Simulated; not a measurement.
# O3Sn2K2, LDA with spin-orbit coupling: a self-consistent calculation at fixed positions

Program: an electronic-structure code (development build), plane waves with its own PAW datasets. The cell is strained, with displaced atoms. It was generated, and needn't be a real material.

## Input

Lengths are in Å, energies in eV and positions fractional. Keys for the starting density, mixing and convergence are left out.

```yaml
crystal:
  lattice:
    - [2.816947, 1.728768, 4.684979]
    - [-2.925255, 1.746738, 4.74651]
    - [-0.038592, -3.442077, 4.703618]
  atoms:
    - { symbol: O, position: [0.034979, 0.95027, 0.530615] }
    - { symbol: O, position: [0.517792, 0.948653, 0.034475] }
    - { symbol: O, position: [0.963728, 0.469481, 0.017749] }
    - { symbol: Sn, position: [0.2282, 0.183934, 0.251159] }
    - { symbol: Sn, position: [0.780113, 0.775259, 0.751218] }
    - { symbol: K, position: [0.019662, 0.971575, 0.023142] }
    - { symbol: K, position: [0.505752, 0.454259, 0.512792] }
kpoints:
  mp_grid: { grid: [4, 4, 4], shift: [0.5, 0.0, 0.0] }
magnetization:
  noncollinear: true
  spin_orbit: true
scf:
  occupations: { method: fermi_dirac, width: 0.0218 }
hamiltonian:
  pseudopotentials: { kind: paw_fr }
  xc: lda
basis:
  ecutwfc: 420
```

## Result

- Free energy: -16422.4111 eV per cell, -2346.0587 eV per atom (its zero depends on the PAW datasets)
- Energy extrapolated to zero smearing: -16422.4111 eV per cell
- Valence electrons: 64
- k-points at the start of the run: 32
- Spin: spinor wavefunctions, with every site's spin moment under 0.01 μB

Electrons near each atom are the smooth valence density's integral over a sphere (radii in Å: O 0.95, Sn 1.40, K 1.40). The spheres may overlap, only waves up to 11 Å⁻¹ are summed, and the values aren't ionic charges.

| Atom | Electrons |
|---|---|
| O 1 | 5.90 |
| O 2 | 5.80 |
| O 3 | 5.73 |
| Sn 4 | 13.04 |
| Sn 5 | 13.22 |
| K 6 | 7.87 |
| K 7 | 7.86 |

Long-wave Fourier components of the smooth valence density, as its integral over the cell times exp(-iG·r), in electrons:

| h k l | d, Å | Re | Im |
|---|---|---|---|
| 0 0 1 | 4.856 | 5.30 | -1.23 |
| 0 1 0 | 4.774 | 11.1 | 2.44 |
| 1 1 1 | 4.711 | -25.0 | -3.71 |
| 1 0 0 | 4.697 | 8.53 | -0.02 |
| 1 1 0 | 4.187 | -10.7 | -2.71 |
| 0 1 1 | 4.118 | -12.1 | -1.30 |
| 1 0 1 | 4.061 | -12.0 | 2.61 |
| 0 1 -1 | 2.967 | 20.4 | 4.11 |
| 1 0 -1 | 2.951 | 21.0 | 1.15 |
| 1 2 1 | 2.921 | 16.2 | 4.98 |
| 1 1 2 | 2.913 | 19.4 | -0.60 |
| 1 -1 0 | 2.871 | 20.0 | -5.82 |
| 2 1 1 | 2.865 | 18.7 | -0.82 |
| 1 1 -1 | 2.550 | -4.78 | -4.72 |

This state isn't known to be the ground state.
